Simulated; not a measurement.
# BaAg2Ge2, PBE: a self-consistent calculation at fixed positions

Program: an electronic-structure code (development build), plane waves with its own PAW datasets. The cell is a known structure type with other elements put in, then strained and with its atoms displaced. It was generated, and needn't be a real material.

## Input

Lengths are in Å, energies in eV and positions fractional. Keys for the starting density, mixing and convergence are left out.

```yaml
crystal:
  lattice:
    - [0.11991, 4.628553, 0.061193]
    - [4.719194, 0.11991, 0.021922]
    - [2.393688, 2.302034, -5.311154]
  atoms:
    - { symbol: Ba, position: [0.041718, 0.996663, 0.040812] }
    - { symbol: Ag, position: [0.736335, 0.24822, 0.520389] }
    - { symbol: Ag, position: [0.271262, 0.745121, 0.494045] }
    - { symbol: Ge, position: [0.397115, 0.409761, 0.211115] }
    - { symbol: Ge, position: [0.646332, 0.602189, 0.783937] }
kpoints:
  mp_grid: { grid: [4, 4, 4], shift: [0.5, 0.0, 0.0] }
magnetization:
  spin_polarized: false
scf:
  occupations: { method: fermi_dirac, width: 0.0739 }
  lower_state_search: "off"
hamiltonian:
  pseudopotentials: { kind: paw }
  xc: pbe
basis:
  ecutwfc: 420
```

## Result

- Free energy: -29721.8987 eV per cell, -5944.3797 eV per atom (its zero depends on the PAW datasets)
- Energy extrapolated to zero smearing: -29721.8838 eV per cell
- Valence electrons: 76
- k-points at the start of the run: 32
- Spin: not polarised

Electrons near each atom are the smooth valence density's integral over a sphere (radii in Å: Ba 1.40, Ag 1.40, Ge 1.40). The spheres may overlap, only waves up to 11 Å⁻¹ are summed, and the values aren't ionic charges.

| Atom | Electrons |
|---|---|
| Ba 1 | 7.41 |
| Ag 2 | 18.02 |
| Ag 3 | 18.04 |
| Ge 4 | 12.99 |
| Ge 5 | 12.97 |

Long-wave Fourier components of the smooth valence density, as its integral over the cell times exp(-iG·r), in electrons:

| h k l | d, Å | Re | Im |
|---|---|---|---|
| 0 0 1 | 5.351 | -20.8 | -0.17 |
| 0 1 0 | 4.328 | -13.5 | 0.81 |
| 0 1 1 | 4.301 | -8.63 | -1.01 |
| 1 0 0 | 4.285 | -14.0 | 0.81 |
| 1 0 1 | 4.204 | -13.5 | -0.47 |
| 1 1 1 | 3.388 | -3.31 | -3.92 |
| 1 -1 0 | 3.220 | -2.96 | -1.84 |
| 1 1 0 | 2.896 | 31.0 | -1.42 |
| 1 0 -1 | 2.861 | 17.6 | -1.41 |
| 0 1 -1 | 2.856 | 8.05 | 0.36 |
| 0 1 2 | 2.833 | 7.54 | -1.20 |
| 1 1 2 | 2.830 | 31.2 | -5.04 |
| 1 0 2 | 2.789 | 9.37 | -2.82 |
| 1 -1 -1 | 2.774 | 27.1 | -0.17 |

This state isn't known to be the ground state.
